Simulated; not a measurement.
# AgCrS2Be, PBE +U: a self-consistent calculation at fixed positions

Program: an electronic-structure code (development build), plane waves with its own PAW datasets. The cell is a crystal's, with a point defect. It was generated, and needn't be a real material.

## Input

Lengths are in Å, energies in eV and positions fractional. Keys for the starting density, mixing and convergence are left out.

```yaml
crystal:
  lattice:
    - [1.815688, 3.097801, 0.001373]
    - [-1.758004, 3.064498, -0.002716]
    - [-0.011246, -2.055614, 6.884075]
  atoms:
    - { symbol: Ag, position: [0.157541, 0.138228, 0.478481] }
    - { symbol: Cr, position: [0.990939, 0.97984, 0.988967] }
    - { symbol: S, position: [0.248158, 0.28239, 0.812094] }
    - { symbol: S, position: [0.746222, 0.759488, 0.2156] }
    - { symbol: Be, position: [0.655059, 0.590423, 0.683288] }
kpoints:
  mp_grid: { grid: [6, 6, 3], shift: [0.5, 0.5, 0.0] }
magnetization:
  spin_polarized: true
  magnetic_field: 101.45
scf:
  occupations: { method: fermi_dirac }
hamiltonian:
  pseudopotentials: { kind: paw }
  xc: pbe
  hubbard:
    projectors: all-electron-ortho-atomic
    sites: [{ species: Cr, l: d, u_eff: 1.25 }]
basis:
  ecutwfc: 420
```

## Result

- Free energy: -12863.8423 eV per cell, -2572.7685 eV per atom (its zero depends on the PAW datasets)
- Energy extrapolated to zero smearing: -12863.7967 eV per cell
- Valence electrons: 47
- k-points at the start of the run: 54
- Spin: collinear
- Total spin moment of the cell: about 3.5 μB

Electrons near each atom are the smooth valence density's integral over a sphere (radii in Å: Ag 1.40, Cr 1.40, S 1.32, Be 1.31). The spheres may overlap, only waves up to 11 Å⁻¹ are summed, and the values aren't ionic charges. The spin moments are the program's own, from other spheres that don't overlap.

| Atom | Electrons | Spin moment, μB |
|---|---|---|
| Ag 1 | 18.21 | 0.00 |
| Cr 2 | 13.37 | 3.05 |
| S 3 | 5.82 | 0.00 |
| S 4 | 5.32 | -0.08 |
| Be 5 | 2.28 | 0.00 |

Eigenvalues of the Hubbard occupation matrices (spin up; spin down):

- Cr 2 3d: 0.63 0.77 0.94 0.97 0.97; 0.10 0.11 0.15 0.18 0.22

Long-wave Fourier components of the smooth valence density, as its integral over the cell times exp(-iG·r), in electrons:

| h k l | d, Å | Re | Im |
|---|---|---|---|
| 0 0 1 | 6.884 | -2.09 | -0.41 |
| 0 0 2 | 3.442 | 17.7 | 5.35 |
| 1 0 0 | 3.082 | 16.3 | -9.67 |
| 1 1 -1 | 3.047 | 12.9 | 13.0 |
| 0 1 0 | 3.032 | 16.7 | -8.11 |
| 1 0 -1 | 2.982 | -0.44 | 10.7 |
| 1 1 0 | 2.952 | 0.55 | -10.2 |
| 0 1 -1 | 2.941 | -1.89 | 11.5 |
| 1 0 1 | 2.670 | 4.85 | 9.29 |
| 1 1 -2 | 2.646 | 6.48 | -8.87 |
| 0 1 1 | 2.634 | 3.63 | 8.18 |
| 1 0 -2 | 2.486 | 9.41 | -11.5 |
| 1 1 1 | 2.469 | 8.52 | 12.9 |
| 0 1 -2 | 2.465 | 10.9 | -10.0 |

This state isn't known to be the ground state.
